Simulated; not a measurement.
# Co2MnSn, a composed functional: a self-consistent calculation at fixed positions

Program: an electronic-structure code (development build), plane waves with its own PAW datasets. The cell is a known structure type with other elements put in, at an estimated volume. It was generated, and needn't be a real material.

## Input

Lengths are in Å, energies in eV and positions fractional. Keys for the starting density, mixing and convergence are left out.

```yaml
crystal:
  lattice:
    - [0.0, 3.030543, 3.030543]
    - [3.030543, 0.0, 3.030543]
    - [3.030543, 3.030543, 0.0]
  atoms:
    - { symbol: Co, position: [0.25, 0.25, 0.25] }
    - { symbol: Co, position: [0.75, 0.75, 0.75] }
    - { symbol: Mn, position: [0.0, 0.0, 0.0] }
    - { symbol: Sn, position: [0.5, 0.5, 0.5] }
kpoints:
  mp_grid: { grid: [3, 3, 3], shift: [0, 0, 0] }
magnetization:
  spin_polarized: false
scf:
  occupations: { method: gaussian, width: 0.2037 }
hamiltonian:
  pseudopotentials: { kind: paw }
  xc: { preset: r2scan0, exx: 0.082 }
basis:
  ecutwfc: 500
```

## Result

The hybrid ran on the mesh above. Its free energy and density were then corrected to a 5×5×5 mesh, by adding the change that an r2SCAN run showed between the two meshes.

- Free energy: -20198.8535 eV per cell, -5049.7134 eV per atom (its zero depends on the PAW datasets)
- Valence electrons: 63
- k-points at the start of the run: 4
- Spin: not polarised

Electrons near each atom are the smooth valence density's integral over a sphere (radii in Å: Co 1.39, Mn 1.40, Sn 1.40). The spheres may overlap, only waves up to 11 Å⁻¹ are summed, and the values aren't ionic charges.

| Atom | Electrons |
|---|---|
| Co 1 | 16.77 |
| Co 2 | 16.77 |
| Mn 3 | 14.50 |
| Sn 4 | 12.57 |

Long-wave Fourier components of the smooth valence density, as its integral over the cell times exp(-iG·r), in electrons:

| h k l | d, Å | Re | Im |
|---|---|---|---|
| 0 0 1 | 3.499 | 2.13 | 0.00 |
| 0 1 0 | 3.499 | 2.13 | 0.00 |
| 1 0 0 | 3.499 | 2.13 | 0.00 |
| 1 1 1 | 3.499 | 2.13 | 0.00 |
| 0 1 1 | 3.030 | -6.80 | 0.00 |
| 1 0 1 | 3.030 | -6.80 | 0.00 |
| 1 1 0 | 3.030 | -6.80 | 0.00 |
| 0 1 -1 | 2.143 | 34.0 | 0.00 |
| 1 0 -1 | 2.143 | 34.0 | 0.00 |
| 1 1 2 | 2.143 | 34.0 | 0.00 |
| 1 2 1 | 2.143 | 34.0 | 0.00 |
| 1 -1 0 | 2.143 | 34.0 | 0.00 |
| 2 1 1 | 2.143 | 34.0 | 0.00 |
| 0 1 2 | 1.827 | 2.13 | 0.00 |

This state isn't known to be the ground state.
